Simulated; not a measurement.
# BiO2Ce2, r2SCAN +U: a self-consistent calculation at fixed positions

Program: an electronic-structure code (development build), plane waves with its own PAW datasets. The cell is a known structure type with other elements put in, then strained and with its atoms displaced. It was generated, and needn't be a real material.

## Input

Lengths are in Å, energies in eV and positions fractional. Keys for the starting density, mixing and convergence are left out.

```yaml
crystal:
  lattice:
    - [0.057926, 4.18106, -0.019072]
    - [4.1346, 0.057926, -0.082373]
    - [2.236873, 2.152049, -7.198164]
  atoms:
    - { symbol: Bi, position: [0.994264, 0.994644, 0.987668] }
    - { symbol: O, position: [0.211391, 0.76258, 0.475872] }
    - { symbol: O, position: [0.76951, 0.227488, 0.514068] }
    - { symbol: Ce, position: [0.341579, 0.338704, 0.317929], spin: 1.0 }
    - { symbol: Ce, position: [0.664572, 0.651445, 0.679464], spin: -1.0 }
kpoints:
  mp_grid: { grid: [5, 5, 3], shift: [0.5, 0.5, 0.0] }
magnetization:
  spin_polarized: true
scf:
  occupations: { method: fermi_dirac }
hamiltonian:
  pseudopotentials: { kind: paw }
  xc: r2scan
  hubbard:
    projectors: all-electron-ortho-atomic
    sites: [{ species: Ce, l: f, u_eff: 2.85 }]
basis:
  ecutwfc: 500
```

## Result

- Free energy: -26735.3023 eV per cell, -5347.0605 eV per atom (its zero depends on the PAW datasets)
- Energy extrapolated to zero smearing: -26735.2682 eV per cell
- Valence electrons: 51
- k-points at the start of the run: 38
- Spin: collinear
- Total spin moment of the cell: about -0.1 μB

Electrons near each atom are the smooth valence density's integral over a sphere (radii in Å: Bi 1.40, O 0.95, Ce 1.40). The spheres may overlap, only waves up to 11 Å⁻¹ are summed, and the values aren't ionic charges. The spin moments are the program's own, from other spheres that don't overlap.

| Atom | Electrons | Spin moment, μB |
|---|---|---|
| Bi 1 | 12.88 | -0.08 |
| O 2 | 5.70 | -0.01 |
| O 3 | 5.69 | 0.00 |
| Ce 4 | 9.24 | 0.94 |
| Ce 5 | 9.26 | -0.94 |

Long-wave Fourier components of the smooth valence density, as its integral over the cell times exp(-iG·r), in electrons:

| h k l | d, Å | Re | Im |
|---|---|---|---|
| 0 0 1 | 7.143 | -6.59 | 0.60 |
| 1 0 1 | 4.021 | -0.22 | 0.96 |
| 0 1 1 | 4.011 | 3.47 | 0.88 |
| 1 0 0 | 4.003 | 5.16 | 0.64 |
| 0 1 0 | 3.927 | 4.09 | 0.16 |
| 0 0 2 | 3.571 | 11.4 | 1.94 |
| 0 1 2 | 3.183 | 17.0 | 1.93 |
| 1 0 2 | 3.154 | 21.9 | 2.03 |
| 1 0 -1 | 3.128 | 17.4 | -0.62 |
| 0 1 -1 | 3.061 | 15.3 | -0.13 |
| 1 1 1 | 2.979 | 7.98 | 0.23 |
| 1 -1 0 | 2.898 | 7.66 | -0.67 |
| 1 1 2 | 2.784 | 11.8 | 2.79 |
| 1 1 0 | 2.717 | 12.3 | 1.23 |

This state isn't known to be the ground state. An open f shell has many self-consistent states, and a run often ends in a higher one.
